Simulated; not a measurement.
# Ni2Cr, PBE: a self-consistent calculation at fixed positions

Program: an electronic-structure code (development build), plane waves with its own PAW datasets. The cell is a known structure type with other elements put in, at an estimated volume. It was generated, and needn't be a real material.

## Input

Lengths are in Å, energies in eV and positions fractional. Keys for the starting density, mixing and convergence are left out.

```yaml
crystal:
  lattice:
    - [2.53903274, 0.0, 0.0]
    - [-1.26951637, 2.19886686, 0.0]
    - [0.0, 0.0, 6.21920836]
  atoms:
    - { symbol: Ni, position: [0.0, 0.0, 0.0], spin: 1.38, spin_axis: [0.44762, -0.46518, -0.76371] }
    - { symbol: Ni, position: [0.333333333, 0.666666667, 0.333333333], spin: 1.38, spin_axis: [0.05484, -0.75334, -0.65535] }
    - { symbol: Cr, position: [0.666666667, 0.333333333, 0.666666667], spin: 2.07, spin_axis: [-0.3516, -0.85387, -0.38377] }
kpoints:
  mp_grid: { grid: [8, 8, 3], shift: [0.0, 0.0, 0.5] }
magnetization:
  noncollinear: true
  spin_orbit: false
scf:
  occupations: { method: fermi_dirac }
hamiltonian:
  pseudopotentials: { kind: paw }
  xc: pbe
basis:
  ecutwfc: 420
```

## Result

The moments were held by a constraint that the input above leaves out: spin_locking {"lock_directions": true}.

- Free energy: -15057.0117 eV per cell, -5019.0039 eV per atom (its zero depends on the PAW datasets)
- Energy extrapolated to zero smearing: -15056.9352 eV per cell
- Valence electrons: 50
- k-points at the start of the run: 45
- Spin: spinor wavefunctions, with every site's spin moment under 0.01 μB

Electrons near each atom are the smooth valence density's integral over a sphere (radii in Å: Ni 1.38, Cr 1.40). The spheres may overlap, only waves up to 11 Å⁻¹ are summed, and the values aren't ionic charges.

| Atom | Electrons |
|---|---|
| Ni 1 | 17.86 |
| Ni 2 | 17.86 |
| Cr 3 | 13.79 |

Long-wave Fourier components of the smooth valence density, as its integral over the cell times exp(-iG·r), in electrons:

| h k l | d, Å | Re | Im |
|---|---|---|---|
| 0 0 1 | 6.219 | 2.07 | -3.58 |
| 0 0 2 | 3.110 | 2.13 | 3.68 |
| 0 1 0 | 2.199 | 2.02 | 3.50 |
| 1 0 0 | 2.199 | 2.02 | -3.50 |
| 1 -1 0 | 2.199 | 2.02 | 3.50 |
| 0 1 1 | 2.073 | 28.3 | 0.00 |
| 0 1 -1 | 2.073 | 2.00 | -3.46 |
| 1 0 1 | 2.073 | 2.00 | 3.46 |
| 1 0 -1 | 2.073 | 28.3 | 0.00 |
| 1 -1 1 | 2.073 | 28.3 | 0.00 |
| 1 -1 -1 | 2.073 | 2.00 | -3.46 |
| 0 0 3 | 2.073 | 28.4 | 0.00 |
| 0 1 2 | 1.795 | 1.84 | -3.19 |
| 0 1 -2 | 1.795 | 24.7 | 0.00 |
